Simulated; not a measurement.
# Ir8Sr6, r2SCAN: a self-consistent calculation at fixed positions

Program: an electronic-structure code (development build), plane waves with its own PAW datasets. The cell is a known structure type with other elements put in, at an estimated volume. It was generated, and needn't be a real material.

## Input

Lengths are in Å, energies in eV and positions fractional. Keys for the starting density, mixing and convergence are left out.

```yaml
crystal:
  lattice:
    - [-7.11335582, 0.0, 2.86163957]
    - [0.0, 0.0, 5.72328015]
    - [0.0, 8.57533257, 2.86163957]
  atoms:
    - { symbol: Ir, position: [0.8284, 0.8438, 0.9942] }
    - { symbol: Ir, position: [0.1716, 0.6664, 0.0058] }
    - { symbol: Ir, position: [0.6716, 0.9222, 0.4942] }
    - { symbol: Ir, position: [0.3284, 0.088, 0.5058] }
    - { symbol: Ir, position: [0.3278, 0.3978, 0.841] }
    - { symbol: Ir, position: [0.6722, 0.5666, 0.159] }
    - { symbol: Ir, position: [0.1722, 0.9756, 0.341] }
    - { symbol: Ir, position: [0.8278, 0.4888, 0.659] }
    - { symbol: Sr, position: [0.0, 0.25, 0.0] }
    - { symbol: Sr, position: [0.5, 0.5, 0.5] }
    - { symbol: Sr, position: [0.496, 0.1418, 0.165] }
    - { symbol: Sr, position: [0.504, 0.8028, 0.835] }
    - { symbol: Sr, position: [0.004, 0.8878, 0.665] }
    - { symbol: Sr, position: [0.996, 0.5568, 0.335] }
kpoints:
  mp_grid: { grid: [3, 4, 2], shift: [0.0, 0.5, 0.5] }
magnetization:
  spin_polarized: false
scf:
  occupations: { method: fermi_dirac, width: 0.0308 }
  lower_state_search: "off"
hamiltonian:
  pseudopotentials: { kind: paw }
  xc: r2scan
basis:
  ecutwfc: 500
```

## Result

- Free energy: -116915.3610 eV per cell, -8351.0972 eV per atom (its zero depends on the PAW datasets)
- Energy extrapolated to zero smearing: -116915.3382 eV per cell
- Valence electrons: 196
- k-points at the start of the run: 12
- Spin: not polarised

Electrons near each atom are the smooth valence density's integral over a sphere (radii in Å: Ir 1.40, Sr 1.40). The spheres may overlap, only waves up to 11 Å⁻¹ are summed, and the values aren't ionic charges.

| Atom | Electrons |
|---|---|
| Ir 1 | 16.12 |
| Ir 2 | 16.12 |
| Ir 3 | 16.12 |
| Ir 4 | 16.12 |
| Ir 5 | 16.03 |
| Ir 6 | 16.03 |
| Ir 7 | 16.03 |
| Ir 8 | 16.03 |
| Sr 9 | 8.17 |
| Sr 10 | 8.17 |
| Sr 11 | 8.16 |
| Sr 12 | 8.16 |
| Sr 13 | 8.16 |
| Sr 14 | 8.16 |

Long-wave Fourier components of the smooth valence density, as its integral over the cell times exp(-iG·r), in electrons:

| h k l | d, Å | Re | Im |
|---|---|---|---|
| 1 0 -1 | 5.475 | 12.2 | 0.00 |
| 1 0 1 | 5.475 | 12.2 | 0.00 |
| 1 1 0 | 5.072 | -22.7 | -0.88 |
| 1 1 1 | 5.072 | -0.88 | 22.7 |
| 0 1 0 | 5.072 | -0.88 | 22.7 |
| 0 1 1 | 5.072 | -22.7 | -0.88 |
| 0 0 2 | 4.288 | 30.7 | 0.00 |
| 1 1 2 | 3.890 | -25.0 | 22.8 |
| 0 1 2 | 3.890 | 22.8 | 25.0 |
| 1 1 -1 | 3.890 | 22.8 | 25.0 |
| 0 1 -1 | 3.890 | -25.0 | 22.8 |
| 1 0 2 | 3.672 | 34.6 | 0.00 |
| 1 0 -2 | 3.672 | -34.6 | 0.00 |
| 2 1 1 | 3.571 | 17.2 | 20.7 |

This state isn't known to be the ground state.
